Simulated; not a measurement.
# Gd2Ga2H2Sn2, PBE +U: a self-consistent calculation at fixed positions

Program: an electronic-structure code (development build), plane waves with its own PAW datasets. The cell is a known structure type with other elements put in, at an estimated volume. It was generated, and needn't be a real material.

## Input

Lengths are in Å, energies in eV and positions fractional. Keys for the starting density, mixing and convergence are left out.

```yaml
crystal:
  lattice:
    - [2.21372814, 3.83428912, 0.0]
    - [6.64118241, -3.83428912, 0.0]
    - [0.0, 0.0, 5.1451321]
  atoms:
    - { symbol: Gd, position: [0.0, 0.0, 0.0] }
    - { symbol: Gd, position: [0.5, 0.5, 0.0] }
    - { symbol: Ga, position: [0.0, 0.6667, 0.5509] }
    - { symbol: Ga, position: [0.5, 0.1667, 0.5509] }
    - { symbol: H, position: [0.0, 0.6667, 0.8737] }
    - { symbol: H, position: [0.5, 0.1667, 0.8737] }
    - { symbol: Sn, position: [0.0, 0.3333, 0.4424] }
    - { symbol: Sn, position: [0.5, 0.8333, 0.4424] }
kpoints:
  mp_grid: { grid: [4, 3, 4], shift: [0.5, 0.0, 0.5] }
magnetization:
  spin_polarized: true
scf:
  occupations: { method: fermi_dirac }
hamiltonian:
  pseudopotentials: { kind: paw }
  xc: pbe
  hubbard:
    projectors: all-electron-ortho-atomic
    sites: [{ species: Gd, l: f, u_eff: 3.43 }]
basis:
  ecutwfc: 420
```

## Result

- Free energy: -38311.7915 eV per cell, -4788.9739 eV per atom (its zero depends on the PAW datasets)
- Energy extrapolated to zero smearing: -38311.6948 eV per cell
- Valence electrons: 92
- k-points at the start of the run: 12
- Spin: collinear
- Total spin moment of the cell: about 14.8 μB

Electrons near each atom are the smooth valence density's integral over a sphere (radii in Å: Gd 1.40, Ga 1.40, H 0.66, Sn 1.40). The spheres may overlap, only waves up to 11 Å⁻¹ are summed, and the values aren't ionic charges. The spin moments are the program's own, from other spheres that don't overlap.

| Atom | Electrons | Spin moment, μB |
|---|---|---|
| Gd 1 | 15.55 | 7.02 |
| Gd 2 | 15.55 | 7.02 |
| Ga 3 | 12.25 | 0.00 |
| Ga 4 | 12.25 | 0.00 |
| H 5 | 0.66 | -0.01 |
| H 6 | 0.66 | -0.01 |
| Sn 7 | 12.40 | -0.01 |
| Sn 8 | 12.40 | -0.01 |

Long-wave Fourier components of the smooth valence density, as its integral over the cell times exp(-iG·r), in electrons:

| h k l | d, Å | Re | Im |
|---|---|---|---|
| 0 0 1 | 5.145 | -12.7 | 0.21 |
| 1 1 0 | 3.834 | 3.80 | 2.03 |
| 1 -1 0 | 3.834 | 3.80 | -2.03 |
| 0 2 0 | 3.834 | 3.80 | -2.03 |
| 1 1 1 | 3.075 | 26.1 | -1.21 |
| 1 1 -1 | 3.075 | 48.0 | -0.40 |
| 1 -1 1 | 3.075 | 48.0 | 0.40 |
| 1 -1 -1 | 3.075 | 26.1 | 1.21 |
| 0 2 1 | 3.075 | 48.0 | 0.40 |
| 0 2 -1 | 3.075 | 26.1 | 1.21 |
| 0 0 2 | 2.573 | 41.8 | 0.55 |
| 2 0 0 | 2.214 | 42.9 | 0.00 |
| 1 3 0 | 2.214 | 42.9 | 0.00 |
| 1 -3 0 | 2.214 | 42.9 | 0.00 |

This state isn't known to be the ground state.
